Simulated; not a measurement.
# Pb4Zn2W4, HSE06: a self-consistent calculation at fixed positions

Program: an electronic-structure code (development build), plane waves with its own PAW datasets. The cell is a known structure type with other elements put in, at an estimated volume. It was generated, and needn't be a real material.

## Input

Lengths are in Å, energies in eV and positions fractional. Keys for the starting density, mixing and convergence are left out.

```yaml
crystal:
  lattice:
    - [4.11744, 0.0, 0.0]
    - [2.05872, -7.847647, 0.0]
    - [0.0, 0.0, -7.195491]
  atoms:
    - { symbol: Pb, position: [0.70535, 0.5893, 0.53265] }
    - { symbol: Pb, position: [0.29465, 0.4107, 0.03265] }
    - { symbol: Pb, position: [0.53542, 0.92916, 0.20223] }
    - { symbol: Pb, position: [0.46458, 0.07084, 0.70223] }
    - { symbol: Zn, position: [0.90593, 0.18814, 0.35003] }
    - { symbol: Zn, position: [0.09407, 0.81186, 0.85003] }
    - { symbol: W, position: [0.93936, 0.12128, 0.9999] }
    - { symbol: W, position: [0.06064, 0.87872, 0.4999] }
    - { symbol: W, position: [0.66727, 0.66546, 0.9285] }
    - { symbol: W, position: [0.33273, 0.33454, 0.4285] }
kpoints:
  mp_grid: { grid: [3, 1, 2], shift: [0, 0, 0] }
magnetization:
  spin_polarized: false
scf:
  occupations: { method: fermi_dirac }
hamiltonian:
  pseudopotentials: { kind: paw }
  xc: hse06
basis:
  ecutwfc: 420
```

## Result

The hybrid ran on the mesh above. Its free energy and density were then corrected to a 5×3×3 mesh, by adding the change that a PBE run showed between the two meshes.

- Free energy: -95802.9315 eV per cell, -9580.2931 eV per atom (its zero depends on the PAW datasets)
- Valence electrons: 136
- k-points at the start of the run: 4
- Spin: not polarised

Electrons near each atom are the smooth valence density's integral over a sphere (radii in Å: Pb 1.40, Zn 1.40, W 1.40). The spheres may overlap, only waves up to 11 Å⁻¹ are summed, and the values aren't ionic charges.

| Atom | Electrons |
|---|---|
| Pb 1 | 12.08 |
| Pb 2 | 12.08 |
| Pb 3 | 12.17 |
| Pb 4 | 12.17 |
| Zn 5 | 11.77 |
| Zn 6 | 11.77 |
| W 7 | 12.18 |
| W 8 | 12.18 |
| W 9 | 12.24 |
| W 10 | 12.24 |

Long-wave Fourier components of the smooth valence density, as its integral over the cell times exp(-iG·r), in electrons:

| h k l | d, Å | Re | Im |
|---|---|---|---|
| 0 1 0 | 7.848 | 15.4 | 0.00 |
| 0 1 1 | 5.304 | -17.4 | 4.63 |
| 0 1 -1 | 5.304 | 17.4 | 4.63 |
| 1 0 0 | 3.983 | 0.39 | 0.00 |
| 1 1 0 | 3.983 | 0.34 | 0.00 |
| 0 2 0 | 3.924 | -1.89 | 0.00 |
| 0 0 2 | 3.598 | 24.1 | 14.2 |
| 1 0 1 | 3.485 | 2.11 | -1.58 |
| 1 0 -1 | 3.485 | -2.11 | -1.58 |
| 1 1 1 | 3.485 | -2.10 | 1.60 |
| 1 1 -1 | 3.485 | 2.10 | 1.60 |
| 0 2 1 | 3.445 | 11.9 | -3.39 |
| 0 2 -1 | 3.445 | -11.9 | -3.39 |
| 0 1 2 | 3.270 | -20.3 | -2.77 |

This state isn't known to be the ground state.
